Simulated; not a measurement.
# CeAs, PBE +U with spin-orbit coupling: a self-consistent calculation at fixed positions

Program: an electronic-structure code (development build), plane waves with its own PAW datasets. The cell is a known structure type with other elements put in, at an estimated volume. It was generated, and needn't be a real material.

## Input

Lengths are in Å, energies in eV and positions fractional. Keys for the starting density, mixing and convergence are left out.

```yaml
crystal:
  lattice:
    - [0.0, 3.00678009, 3.00678009]
    - [3.00678009, 0.0, 3.00678009]
    - [3.00678009, 3.00678009, 0.0]
  atoms:
    - { symbol: Ce, position: [0.0, 0.0, 0.0] }
    - { symbol: As, position: [0.5, 0.5, 0.5] }
kpoints:
  mp_grid: { grid: [5, 5, 5], shift: [0.0, 0.0, 0.0] }
magnetization:
  noncollinear: true
  spin_orbit: true
scf:
  occupations: { method: fermi_dirac }
hamiltonian:
  pseudopotentials: { kind: paw_fr }
  xc: pbe
  hubbard:
    projectors: all-electron-ortho-atomic
    sites: [{ species: Ce, l: f, u_eff: 4.04 }]
basis:
  ecutwfc: 420
```

## Result

- Free energy: -11439.1681 eV per cell, -5719.5840 eV per atom (its zero depends on the PAW datasets)
- Energy extrapolated to zero smearing: -11439.1034 eV per cell
- Valence electrons: 27
- k-points at the start of the run: 63 (the crystal's symmetry wasn't imposed)
- Spin: spinor wavefunctions, with every site's spin moment under 0.01 μB

Electrons near each atom are the smooth valence density's integral over a sphere (radii in Å: Ce 1.40, As 1.40). The spheres may overlap, only waves up to 11 Å⁻¹ are summed, and the values aren't ionic charges.

| Atom | Electrons |
|---|---|
| Ce 1 | 9.25 |
| As 2 | 14.22 |

Eigenvalues of the Hubbard occupation matrices (spin and orbital together):

- Ce 1 4f: 0.00 0.00 0.01 0.01 0.01 0.01 0.01 0.01 0.02 0.02 0.02 0.02 0.42 0.42

Long-wave Fourier components of the smooth valence density, as its integral over the cell times exp(-iG·r), in electrons:

| h k l | d, Å | Re | Im |
|---|---|---|---|
| 0 0 1 | 3.472 | -5.43 | 0.00 |
| 0 1 0 | 3.472 | -5.44 | 0.00 |
| 1 0 0 | 3.472 | -5.44 | 0.00 |
| 1 1 1 | 3.472 | -5.44 | 0.00 |
| 0 1 1 | 3.007 | 14.7 | 0.00 |
| 1 0 1 | 3.007 | 14.7 | 0.00 |
| 1 1 0 | 3.007 | 14.7 | 0.00 |
| 0 1 -1 | 2.126 | 9.49 | 0.00 |
| 1 0 -1 | 2.126 | 9.49 | 0.00 |
| 1 1 2 | 2.126 | 9.49 | 0.00 |
| 1 2 1 | 2.126 | 9.50 | 0.00 |
| 1 -1 0 | 2.126 | 9.50 | 0.00 |
| 2 1 1 | 2.126 | 9.50 | 0.00 |
| 0 1 2 | 1.813 | -5.47 | 0.00 |

A later search on this cell and these settings reached a state 477 meV per atom lower, so the state above isn't the ground state. An open f shell has many self-consistent states, and a run often ends in a higher one.
